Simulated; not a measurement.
# SmNi2Sn2, PBE: a self-consistent calculation at fixed positions

Program: an electronic-structure code (development build), plane waves with its own PAW datasets. The cell is strained, with displaced atoms. It was generated, and needn't be a real material.

## Input

Lengths are in Å, energies in eV and positions fractional. Keys for the starting density, mixing and convergence are left out.

```yaml
crystal:
  lattice:
    - [-0.0014, 4.310718, 0.00195]
    - [4.326546, -0.0014, 0.00059]
    - [2.161896, 2.152419, -4.971804]
  atoms:
    - { symbol: Sm, position: [0.979407, 0.971446, 0.012811] }
    - { symbol: Ni, position: [0.723183, 0.271121, 0.496334] }
    - { symbol: Ni, position: [0.229211, 0.73554, 0.4921] }
    - { symbol: Sn, position: [0.349751, 0.350694, 0.269191] }
    - { symbol: Sn, position: [0.617404, 0.567055, 0.754717] }
kpoints:
  mp_grid: { grid: [5, 5, 4], shift: [0.5, 0.0, 0.5] }
magnetization:
  spin_polarized: false
scf:
  occupations: { method: fermi_dirac }
  lower_state_search: "off"
hamiltonian:
  pseudopotentials: { kind: paw }
  xc: pbe
basis:
  ecutwfc: 420
```

## Result

- Free energy: -31969.1630 eV per cell, -6393.8326 eV per atom (its zero depends on the PAW datasets)
- Energy extrapolated to zero smearing: -31968.7296 eV per cell
- Valence electrons: 80
- k-points at the start of the run: 50
- Spin: not polarised

Electrons near each atom are the smooth valence density's integral over a sphere (radii in Å: Sm 1.40, Ni 1.38, Sn 1.40). The spheres may overlap, only waves up to 11 Å⁻¹ are summed, and the values aren't ionic charges.

| Atom | Electrons |
|---|---|
| Sm 1 | 13.71 |
| Ni 2 | 17.96 |
| Ni 3 | 17.86 |
| Sn 4 | 12.74 |
| Sn 5 | 12.72 |

Long-wave Fourier components of the smooth valence density, as its integral over the cell times exp(-iG·r), in electrons:

| h k l | d, Å | Re | Im |
|---|---|---|---|
| 0 0 1 | 4.973 | -21.0 | -2.10 |
| 0 1 0 | 3.968 | -7.78 | -1.97 |
| 0 1 1 | 3.967 | 2.97 | -1.03 |
| 1 0 0 | 3.957 | -3.07 | -0.06 |
| 1 0 1 | 3.954 | -3.27 | 0.16 |
| 1 -1 0 | 3.055 | -2.01 | -7.64 |
| 1 1 1 | 3.053 | -2.68 | 2.15 |
| 0 1 -1 | 2.632 | 18.8 | 4.92 |
| 0 1 2 | 2.631 | 15.9 | 1.25 |
| 1 0 -1 | 2.629 | 19.1 | 3.62 |
| 1 0 2 | 2.627 | 18.2 | -0.68 |
| 1 -1 -1 | 2.603 | 29.3 | 3.85 |
| 1 1 0 | 2.603 | 32.7 | 5.72 |
| 1 -1 1 | 2.602 | 33.5 | 3.85 |

This state isn't known to be the ground state.
